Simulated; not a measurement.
# AlNiF6, r2SCAN: a self-consistent calculation at fixed positions

Program: an electronic-structure code (development build), plane waves with its own PAW datasets. The cell is a known structure type with other elements put in, then strained and with its atoms displaced. It was generated, and needn't be a real material.

## Input

Lengths are in Å, energies in eV and positions fractional. Keys for the starting density, mixing and convergence are left out.

```yaml
crystal:
  lattice:
    - [2.539403, 4.107551, -0.003915]
    - [-2.447677, 4.054593, 0.057325]
    - [-0.085429, -2.693091, 4.191987]
  atoms:
    - { symbol: Al, position: [0.483488, 0.444651, 0.502439] }
    - { symbol: Ni, position: [0.01433, 0.029121, 0.045086] }
    - { symbol: F, position: [0.215267, 0.646766, 0.745673] }
    - { symbol: F, position: [0.870575, 0.308549, 0.763449] }
    - { symbol: F, position: [0.634795, 0.905834, 0.793818] }
    - { symbol: F, position: [0.817736, 0.342761, 0.239972] }
    - { symbol: F, position: [0.069549, 0.763661, 0.225611] }
    - { symbol: F, position: [0.375123, 0.113625, 0.248354] }
kpoints:
  mp_grid: { grid: [5, 5, 4], shift: [0.0, 0.0, 0.5] }
magnetization:
  spin_polarized: true
scf:
  occupations: { method: fermi_dirac }
hamiltonian:
  pseudopotentials: { kind: paw }
  xc: r2scan
basis:
  ecutwfc: 500
```

## Result

- Free energy: -11245.8647 eV per cell, -1405.7331 eV per atom (its zero depends on the PAW datasets)
- Energy extrapolated to zero smearing: -11245.8618 eV per cell
- Valence electrons: 63
- k-points at the start of the run: 50
- Spin: collinear
- Total spin moment of the cell: about 1.0 μB

Electrons near each atom are the smooth valence density's integral over a sphere (radii in Å: Al 1.40, Ni 1.38, F 0.96). The spheres may overlap, only waves up to 11 Å⁻¹ are summed, and the values aren't ionic charges. The spin moments are the program's own, from other spheres that don't overlap.

| Atom | Electrons | Spin moment, μB |
|---|---|---|
| Al 1 | 3.86 | 0.00 |
| Ni 2 | 20.58 | 0.75 |
| F 3 | 6.77 | 0.00 |
| F 4 | 6.81 | 0.03 |
| F 5 | 6.74 | 0.03 |
| F 6 | 6.95 | -0.03 |
| F 7 | 6.81 | 0.09 |
| F 8 | 6.94 | 0.02 |

Long-wave Fourier components of the smooth valence density, as its integral over the cell times exp(-iG·r), in electrons:

| h k l | d, Å | Re | Im |
|---|---|---|---|
| 0 0 1 | 4.208 | 16.9 | -4.15 |
| 1 0 0 | 4.049 | 19.2 | 0.34 |
| 0 1 0 | 4.031 | 14.8 | -3.38 |
| 1 1 -1 | 3.867 | 14.0 | -0.63 |
| 1 0 -1 | 3.577 | 18.8 | 6.55 |
| 0 1 -1 | 3.459 | 20.8 | 5.19 |
| 1 1 0 | 3.448 | 14.8 | -3.11 |
| 0 1 1 | 2.561 | 7.49 | -7.09 |
| 1 0 1 | 2.526 | 8.01 | -4.75 |
| 1 -1 0 | 2.493 | -4.37 | -0.42 |
| 1 1 -2 | 2.480 | 9.33 | 6.88 |
| 2 1 -1 | 2.410 | -1.02 | -0.67 |
| 1 2 -1 | 2.366 | 1.99 | -0.53 |
| 1 0 -2 | 2.191 | 8.58 | 6.86 |

This state isn't known to be the ground state.
